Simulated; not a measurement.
# Zn2Se, PBE: a self-consistent calculation at fixed positions

Program: an electronic-structure code (development build), plane waves with its own PAW datasets. The cell is a crystal's, with a point defect. It was generated, and needn't be a real material.

## Input

Lengths are in Å, energies in eV and positions fractional. Keys for the starting density, mixing and convergence are left out.

```yaml
crystal:
  lattice:
    - [1.989543, 3.478711, -0.023774]
    - [-2.037864, 3.506609, -0.008772]
    - [-0.024614, -0.03083, 6.660567]
  atoms:
    - { symbol: Zn, position: [0.362083, 0.331031, 0.007341] }
    - { symbol: Zn, position: [0.665314, 0.665676, 0.504831] }
    - { symbol: Se, position: [0.655873, 0.685204, 0.886084] }
kpoints:
  mp_grid: { grid: [5, 5, 3], shift: [0.5, 0.5, 0.0] }
magnetization:
  spin_polarized: false
scf:
  occupations: { method: gaussian, width: 0.0926 }
  lower_state_search: "off"
hamiltonian:
  pseudopotentials: { kind: paw }
  xc: pbe
basis:
  ecutwfc: 420
```

## Result

- Free energy: -12106.7583 eV per cell, -4035.5861 eV per atom (its zero depends on the PAW datasets)
- Energy extrapolated to zero smearing: -12106.7558 eV per cell
- Valence electrons: 40
- k-points at the start of the run: 38
- Spin: not polarised

Electrons near each atom are the smooth valence density's integral over a sphere (radii in Å: Zn 1.40, Se 1.40). The spheres may overlap, only waves up to 11 Å⁻¹ are summed, and the values aren't ionic charges.

| Atom | Electrons |
|---|---|
| Zn 1 | 11.09 |
| Zn 2 | 10.85 |
| Se 3 | 15.08 |

Long-wave Fourier components of the smooth valence density, as its integral over the cell times exp(-iG·r), in electrons:

| h k l | d, Å | Re | Im |
|---|---|---|---|
| 0 0 1 | 6.660 | 11.0 | 9.37 |
| 0 1 0 | 3.510 | -13.7 | 11.0 |
| 1 1 0 | 3.492 | -14.0 | -9.52 |
| 1 0 0 | 3.468 | -17.0 | 10.8 |
| 0 0 2 | 3.330 | 19.3 | 10.3 |
| 0 1 1 | 3.107 | -10.4 | -9.95 |
| 1 1 -1 | 3.105 | -10.1 | 12.3 |
| 0 1 -1 | 3.103 | 4.09 | -4.27 |
| 1 0 -1 | 3.090 | 0.67 | -2.95 |
| 1 1 1 | 3.081 | 3.32 | 4.43 |
| 1 0 1 | 3.062 | -12.3 | -10.8 |
| 1 1 -2 | 2.421 | -14.8 | 3.94 |
| 0 1 2 | 2.418 | -16.4 | -2.03 |
| 1 0 -2 | 2.415 | -1.54 | 6.25 |

This state isn't known to be the ground state.
